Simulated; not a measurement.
# O16S4Rh2Mn2, PBE +U: a self-consistent calculation at fixed positions

Program: an electronic-structure code (development build), plane waves with its own PAW datasets. The cell is a stack of two films. It was generated, and needn't be a real material.

## Input

Lengths are in Å, energies in eV and positions fractional. Keys for the starting density, mixing and convergence are left out.

```yaml
crystal:
  lattice:
    - [4.670903, 0.026043, 0.064804]
    - [-1.884324, -4.290263, 0.028616]
    - [0.187063, -0.171284, 14.14683]
  atoms:
    - { symbol: O, position: [0.640232, 0.165923, 0.043233] }
    - { symbol: O, position: [0.087408, 0.649159, 0.274846] }
    - { symbol: O, position: [0.084153, 0.686545, 0.10295] }
    - { symbol: O, position: [0.621981, 0.197607, 0.330727] }
    - { symbol: S, position: [0.469761, 0.271715, 0.411731] }
    - { symbol: S, position: [0.2363, 0.534039, 0.192551] }
    - { symbol: Rh, position: [0.837342, 0.886336, 0.063123], spin: 1.0 }
    - { symbol: Rh, position: [0.849319, 0.891058, 0.309024], spin: -1.0 }
    - { symbol: O, position: [0.609331, 0.668313, 0.423155] }
    - { symbol: O, position: [0.075837, 0.16881, 0.193643] }
    - { symbol: O, position: [0.610521, 0.67508, 0.19055] }
    - { symbol: O, position: [0.127573, 0.0934, 0.420706] }
    - { symbol: S, position: [0.828527, 0.007177, 0.916967] }
    - { symbol: S, position: [0.522743, 0.295675, 0.662805] }
    - { symbol: O, position: [0.963343, 0.907822, 0.493639] }
    - { symbol: O, position: [0.400106, 0.396152, 0.76384] }
    - { symbol: O, position: [0.459625, 0.441106, 0.581575] }
    - { symbol: O, position: [0.913881, 0.883137, 0.81097] }
    - { symbol: Mn, position: [0.194534, 0.640975, 0.543076], spin: 4.5 }
    - { symbol: Mn, position: [0.164859, 0.629498, 0.797341], spin: -4.5 }
    - { symbol: O, position: [0.963119, 0.399241, 0.918323] }
    - { symbol: O, position: [0.408289, 0.935283, 0.674376] }
    - { symbol: O, position: [0.908199, 0.458175, 0.65734] }
    - { symbol: O, position: [0.478715, 0.881609, 0.914342] }
kpoints:
  mp_grid: { grid: [4, 4, 2], shift: [0.0, 0.5, 0.5] }
magnetization:
  spin_polarized: true
scf:
  occupations: { method: fermi_dirac }
hamiltonian:
  pseudopotentials: { kind: paw }
  xc: pbe
  hubbard:
    sites: [{ species: Mn, l: d, u_eff: 6.64 }]
    projectors: all-electron-ortho-atomic
basis:
  ecutwfc: 420
```

## Result

- Free energy: -33257.6665 eV per cell, -1385.7361 eV per atom (its zero depends on the PAW datasets)
- Energy extrapolated to zero smearing: -33257.5683 eV per cell
- Valence electrons: 184
- k-points at the start of the run: 16
- Spin: collinear
- Total spin moment of the cell: about 2.3 μB

Electrons near each atom are the smooth valence density's integral over a sphere (radii in Å: O 0.95, S 1.32, Rh 1.40, Mn 1.40). The spheres may overlap, only waves up to 11 Å⁻¹ are summed, and the values aren't ionic charges. The spin moments are the program's own, from other spheres that don't overlap.

| Atom | Electrons | Spin moment, μB |
|---|---|---|
| O 1 | 5.41 | 0.87 |
| O 2 | 5.89 | 0.00 |
| O 3 | 5.72 | 0.11 |
| O 4 | 5.95 | 0.00 |
| S 5 | 8.29 | 0.00 |
| S 6 | 7.95 | -0.01 |
| Rh 7 | 16.80 | 0.61 |
| Rh 8 | 16.71 | -0.10 |
| O 9 | 5.72 | -0.01 |
| O 10 | 5.82 | 0.01 |
| O 11 | 5.81 | 0.00 |
| O 12 | 6.23 | 0.00 |
| S 13 | 7.46 | -0.01 |
| S 14 | 8.63 | -0.01 |
| O 15 | 5.85 | -0.01 |
| O 16 | 5.75 | 0.02 |
| O 17 | 6.08 | 0.00 |
| O 18 | 5.68 | 0.05 |
| Mn 19 | 14.23 | 3.96 |
| Mn 20 | 14.49 | -3.87 |
| O 21 | 5.69 | 0.11 |
| O 22 | 5.83 | 0.01 |
| O 23 | 5.80 | 0.00 |
| O 24 | 5.87 | 0.08 |

Long-wave Fourier components of the smooth valence density, as its integral over the cell times exp(-iG·r), in electrons:

| h k l | d, Å | Re | Im |
|---|---|---|---|
| 0 0 1 | 14.139 | -4.91 | -7.05 |
| 0 0 2 | 7.070 | -6.61 | 1.80 |
| 0 0 3 | 4.713 | -2.07 | -4.51 |
| 0 1 0 | 4.279 | 2.53 | 32.3 |
| 1 0 0 | 4.264 | 21.8 | 2.57 |
| 0 1 1 | 4.124 | 17.4 | -17.4 |
| 1 0 1 | 4.122 | 33.1 | 8.13 |
| 0 1 -1 | 4.067 | 9.21 | 23.8 |
| 1 0 -1 | 4.044 | -12.9 | 27.1 |
| 1 -1 0 | 3.924 | 5.11 | 9.66 |
| 1 -1 1 | 3.790 | -2.84 | -15.3 |
| 1 -1 -1 | 3.772 | -8.95 | 42.6 |
| 1 0 2 | 3.709 | -9.19 | 10.6 |
| 0 1 2 | 3.702 | 11.1 | 12.1 |

This state isn't known to be the ground state.
